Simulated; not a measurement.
# Na2B2F8, a composed functional: a self-consistent calculation at fixed positions

Program: an electronic-structure code (development build), plane waves with its own PAW datasets. The cell is a known structure type with other elements put in, at an estimated volume, with no exact symmetry. It was generated, and needn't be a real material.

## Input

Lengths are in Å, energies in eV and positions fractional. Keys for the starting density, mixing and convergence are left out.

```yaml
crystal:
  lattice:
    - [3.42280882, 3.16534047, 0.01519217]
    - [3.4151753, -3.15700619, -0.00670216]
    - [-0.00843411, -0.02374607, -6.72084297]
  atoms:
    - { symbol: Na, position: [0.655643, 0.351146, 0.754825] }
    - { symbol: Na, position: [0.322024, 0.649559, 0.250579] }
    - { symbol: B, position: [0.178477, 0.846798, 0.755839] }
    - { symbol: B, position: [0.830338, 0.172437, 0.251337] }
    - { symbol: F, position: [0.261216, 0.713879, 0.914365] }
    - { symbol: F, position: [0.728277, 0.271091, 0.433709] }
    - { symbol: F, position: [0.720937, 0.292839, 0.085312] }
    - { symbol: F, position: [0.303373, 0.708546, 0.573248] }
    - { symbol: F, position: [0.193855, 0.097556, 0.761599] }
    - { symbol: F, position: [0.784997, 0.840658, 0.263738] }
    - { symbol: F, position: [0.146364, 0.168241, 0.262996] }
    - { symbol: F, position: [0.877275, 0.78467, 0.74403] }
kpoints:
  mp_grid: { grid: [4, 4, 3], shift: [0.5, 0.0, 0.0] }
magnetization:
  spin_polarized: false
scf:
  occupations: { method: fermi_dirac }
  lower_state_search: "off"
hamiltonian:
  pseudopotentials: { kind: paw }
  xc:
    exchange: { pbe: { weight: 1.0, kappa: 0.515, mu: 0.2394 } }
    correlation: pbe
basis:
  ecutwfc: 420
```

## Result

- Free energy: -9757.0096 eV per cell, -813.0841 eV per atom (its zero depends on the PAW datasets)
- Energy extrapolated to zero smearing: -9757.0096 eV per cell
- Valence electrons: 80
- k-points at the start of the run: 24
- Spin: not polarised

Electrons near each atom are the smooth valence density's integral over a sphere (radii in Å: Na 1.40, B 1.15, F 0.96). The spheres may overlap, only waves up to 11 Å⁻¹ are summed, and the values aren't ionic charges.

| Atom | Electrons |
|---|---|
| Na 1 | 8.29 |
| Na 2 | 8.31 |
| B 3 | 7.73 |
| B 4 | 5.63 |
| F 5 | 6.95 |
| F 6 | 6.84 |
| F 7 | 6.87 |
| F 8 | 6.79 |
| F 9 | 7.02 |
| F 10 | 6.74 |
| F 11 | 6.78 |
| F 12 | 6.82 |

Long-wave Fourier components of the smooth valence density, as its integral over the cell times exp(-iG·r), in electrons:

| h k l | d, Å | Re | Im |
|---|---|---|---|
| 0 0 1 | 6.721 | -1.34 | 0.28 |
| 1 0 0 | 4.648 | 1.58 | -0.75 |
| 0 1 0 | 4.636 | 0.45 | 2.43 |
| 1 0 -1 | 3.835 | -3.03 | -1.30 |
| 0 1 1 | 3.823 | -5.27 | -0.47 |
| 1 0 1 | 3.811 | 4.47 | -0.65 |
| 0 1 -1 | 3.810 | 3.84 | -0.21 |
| 1 1 0 | 3.419 | 28.5 | -1.15 |
| 0 0 2 | 3.360 | -26.3 | 2.61 |
| 1 -1 0 | 3.161 | -6.91 | -3.18 |
| 1 1 -1 | 3.050 | -0.46 | -1.90 |
| 1 1 1 | 3.044 | 0.74 | 2.23 |
| 1 -1 -1 | 2.868 | -18.9 | -2.07 |
| 1 -1 1 | 2.853 | 17.6 | -3.20 |

This state isn't known to be the ground state.
